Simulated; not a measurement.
# O7Zr2CaTi, r2SCAN: a self-consistent calculation at fixed positions

Program: an electronic-structure code (development build), plane waves with its own PAW datasets. The cell is a stack of two films. It was generated, and needn't be a real material.

## Input

Lengths are in Å, energies in eV and positions fractional. Keys for the starting density, mixing and convergence are left out.

```yaml
crystal:
  lattice:
    - [4.34167, 0.033347, 0.05351]
    - [0.027514, 3.630901, 0.052251]
    - [0.098625, 0.116719, 8.085801]
  atoms:
    - { symbol: O, position: [0.532207, 0.671067, 0.119268], spin: 0.0 }
    - { symbol: O, position: [0.023211, 0.684388, 0.119505], spin: 0.0 }
    - { symbol: O, position: [0.608567, 0.178112, 0.353435], spin: 0.0 }
    - { symbol: O, position: [0.113072, 0.168096, 0.34831], spin: 0.0 }
    - { symbol: Zr, position: [0.319697, 0.170315, 0.115648], spin: 0.0 }
    - { symbol: Zr, position: [0.820468, 0.666721, 0.348521], spin: 0.0 }
    - { symbol: Ca, position: [0.604917, 0.890634, 0.854131], spin: 0.0 }
    - { symbol: Ti, position: [0.117904, 0.395068, 0.641672], spin: 1.0 }
    - { symbol: O, position: [0.609807, 0.404344, 0.650083], spin: 0.0 }
    - { symbol: O, position: [0.111783, 0.881304, 0.649665], spin: 0.0 }
    - { symbol: O, position: [0.115726, 0.388274, 0.854133], spin: 0.0 }
kpoints:
  mp_grid: { grid: [4, 5, 3], shift: [0.0, 0.5, 0.5] }
magnetization:
  spin_polarized: true
scf:
  occupations: { method: fermi_dirac, width: 0.0314 }
hamiltonian:
  pseudopotentials: { kind: paw }
  xc: r2scan
basis:
  ecutwfc: 500
```

## Result

- Free energy: -16706.6630 eV per cell, -1518.7875 eV per atom (its zero depends on the PAW datasets)
- Energy extrapolated to zero smearing: -16706.6620 eV per cell
- Valence electrons: 88
- k-points at the start of the run: 31
- Spin: collinear, with every site's spin moment under 0.01 μB

Electrons near each atom are the smooth valence density's integral over a sphere (radii in Å: O 0.95, Zr 1.40, Ca 1.40, Ti 1.40). The spheres may overlap, only waves up to 11 Å⁻¹ are summed, and the values aren't ionic charges.

| Atom | Electrons |
|---|---|
| O 1 | 5.88 |
| O 2 | 5.81 |
| O 3 | 5.82 |
| O 4 | 5.78 |
| Zr 5 | 10.41 |
| Zr 6 | 10.39 |
| Ca 7 | 8.53 |
| Ti 8 | 12.48 |
| O 9 | 5.66 |
| O 10 | 5.86 |
| O 11 | 5.78 |

Long-wave Fourier components of the smooth valence density, as its integral over the cell times exp(-iG·r), in electrons:

| h k l | d, Å | Re | Im |
|---|---|---|---|
| 0 0 1 | 8.082 | -1.40 | -3.36 |
| 1 0 0 | 4.340 | 4.88 | -5.08 |
| 0 0 2 | 4.041 | -12.4 | -7.68 |
| 1 0 1 | 3.863 | -3.73 | -1.69 |
| 1 0 -1 | 3.786 | -13.4 | -7.69 |
| 0 1 0 | 3.630 | -5.57 | -3.48 |
| 0 1 1 | 3.347 | 5.51 | 2.67 |
| 0 1 -1 | 3.276 | 0.55 | 11.6 |
| 1 0 2 | 2.994 | -17.4 | -2.70 |
| 1 0 -2 | 2.922 | 12.7 | 0.24 |
| 1 1 0 | 2.805 | -18.3 | -0.46 |
| 1 -1 0 | 2.764 | 5.59 | -1.88 |
| 0 1 2 | 2.739 | 2.92 | 10.2 |
| 0 0 3 | 2.694 | 10.0 | -5.91 |

This state isn't known to be the ground state.
